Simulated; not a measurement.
# TaN, r2SCAN: a self-consistent calculation at fixed positions

Program: an electronic-structure code (development build), plane waves with its own PAW datasets. The cell is a known structure type with other elements put in, then strained and with its atoms displaced. It was generated, and needn't be a real material.

## Input

Lengths are in Å, energies in eV and positions fractional. Keys for the starting density, mixing and convergence are left out.

```yaml
crystal:
  lattice:
    - [-0.004364, 2.118505, 2.129796]
    - [2.142125, -0.012755, 2.138187]
    - [2.138329, 2.123101, -0.00896]
  atoms:
    - { symbol: Ta, position: [0.990136, 0.00332, 0.010984] }
    - { symbol: "N", position: [0.481433, 0.486179, 0.52279] }
kpoints:
  mp_grid: { grid: [7, 7, 7], shift: [0.5, 0.0, 0.5] }
magnetization:
  spin_polarized: false
scf:
  occupations: { method: fermi_dirac }
  lower_state_search: "off"
hamiltonian:
  pseudopotentials: { kind: paw }
  xc: r2scan
basis:
  ecutwfc: 500
```

## Result

- Free energy: -10330.8657 eV per cell, -5165.4328 eV per atom (its zero depends on the PAW datasets)
- Energy extrapolated to zero smearing: -10330.8559 eV per cell
- Valence electrons: 18
- k-points at the start of the run: 172
- Spin: not polarised

Electrons near each atom are the smooth valence density's integral over a sphere (radii in Å: Ta 1.40, N 1.02). The spheres may overlap, only waves up to 11 Å⁻¹ are summed, and the values aren't ionic charges.

| Atom | Electrons |
|---|---|
| Ta 1 | 11.98 |
| N 2 | 5.32 |

Long-wave Fourier components of the smooth valence density, as its integral over the cell times exp(-iG·r), in electrons:

| h k l | d, Å | Re | Im |
|---|---|---|---|
| 0 1 0 | 2.476 | 2.25 | -0.37 |
| 0 0 1 | 2.470 | 2.25 | 0.06 |
| 1 0 0 | 2.463 | 2.23 | -0.02 |
| 1 1 1 | 2.456 | 2.21 | -0.32 |
| 0 1 1 | 2.142 | 6.34 | -0.49 |
| 1 1 0 | 2.138 | 6.29 | 0.64 |
| 1 0 1 | 2.127 | 6.27 | -0.09 |
| 0 1 -1 | 1.514 | 2.68 | 0.35 |
| 1 0 -1 | 1.514 | 2.66 | 0.51 |
| 1 2 1 | 1.513 | 2.70 | 0.10 |
| 1 -1 0 | 1.512 | 2.70 | 0.16 |
| 1 1 2 | 1.507 | 2.66 | -0.24 |
| 2 1 1 | 1.502 | 2.62 | 0.26 |
| 0 2 1 | 1.293 | 0.14 | -0.11 |

This state isn't known to be the ground state.
